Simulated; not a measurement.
# YNb6Sn6, r2SCAN: a self-consistent calculation at fixed positions

Program: an electronic-structure code (development build), plane waves with its own PAW datasets. The cell matches entry 4328405 of the Crystallography Open Database, at 1.040 times its volume per atom.

## Input

Lengths are in Å, energies in eV and positions fractional. Keys for the starting density, mixing and convergence are left out.

```yaml
crystal:
  lattice:
    - [5.82645956, 0.0, 0.0]
    - [-2.91322978, 5.04585909, 0.0]
    - [0.0, 0.0, 9.62696333]
  atoms:
    - { symbol: "Y", position: [0.0, 0.0, 0.5] }
    - { symbol: Nb, position: [0.5, 0.0, 0.25074] }
    - { symbol: Nb, position: [0.5, 0.5, 0.25074] }
    - { symbol: Nb, position: [0.0, 0.5, 0.25074] }
    - { symbol: Nb, position: [0.0, 0.5, 0.74926] }
    - { symbol: Nb, position: [0.5, 0.5, 0.74926] }
    - { symbol: Nb, position: [0.5, 0.0, 0.74926] }
    - { symbol: Sn, position: [0.0, 0.0, 0.17046] }
    - { symbol: Sn, position: [0.0, 0.0, 0.82954] }
    - { symbol: Sn, position: [0.6667, 0.3333, 0.0] }
    - { symbol: Sn, position: [0.3334, 0.6667, 0.0] }
    - { symbol: Sn, position: [0.6667, 0.3333, 0.5] }
    - { symbol: Sn, position: [0.3334, 0.6667, 0.5] }
kpoints:
  mp_grid: { grid: [4, 4, 2], shift: [0.0, 0.0, 0.5] }
magnetization:
  spin_polarized: false
scf:
  occupations: { method: gaussian, width: 0.0457 }
  lower_state_search: "off"
hamiltonian:
  pseudopotentials: { kind: paw }
  xc: r2scan
basis:
  ecutwfc: 500
```

## Result

- Free energy: -67477.9111 eV per cell, -5190.6085 eV per atom (its zero depends on the PAW datasets)
- Energy extrapolated to zero smearing: -67477.9088 eV per cell
- Valence electrons: 173
- k-points at the start of the run: 7
- Spin: not polarised

Electrons near each atom are the smooth valence density's integral over a sphere (radii in Å: Y 1.40, Nb 1.40, Sn 1.40). The spheres may overlap, only waves up to 11 Å⁻¹ are summed, and the values aren't ionic charges.

| Atom | Electrons |
|---|---|
| Y 1 | 8.78 |
| Nb 2 | 11.32 |
| Nb 3 | 11.32 |
| Nb 4 | 11.32 |
| Nb 5 | 11.32 |
| Nb 6 | 11.32 |
| Nb 7 | 11.32 |
| Sn 8 | 12.34 |
| Sn 9 | 12.34 |
| Sn 10 | 12.38 |
| Sn 11 | 12.38 |
| Sn 12 | 12.48 |
| Sn 13 | 12.48 |

Long-wave Fourier components of the smooth valence density, as its integral over the cell times exp(-iG·r), in electrons:

| h k l | d, Å | Re | Im |
|---|---|---|---|
| 0 0 1 | 9.627 | 2.22 | 0.00 |
| 1 0 0 | 5.046 | -12.1 | 0.01 |
| 1 -1 0 | 5.046 | -12.1 | 0.01 |
| 0 1 0 | 5.046 | -12.1 | 0.00 |
| 0 0 2 | 4.814 | -19.4 | 0.00 |
| 1 0 1 | 4.469 | 2.85 | 0.00 |
| 1 0 -1 | 4.469 | 2.85 | 0.00 |
| 1 -1 1 | 4.469 | 2.85 | 0.00 |
| 1 -1 -1 | 4.469 | 2.85 | 0.00 |
| 0 1 1 | 4.469 | 2.85 | 0.00 |
| 0 1 -1 | 4.469 | 2.85 | 0.00 |
| 1 0 2 | 3.483 | -6.48 | 0.01 |
| 1 0 -2 | 3.483 | -6.48 | 0.01 |
| 1 -1 2 | 3.483 | -6.48 | 0.01 |

This state isn't known to be the ground state.
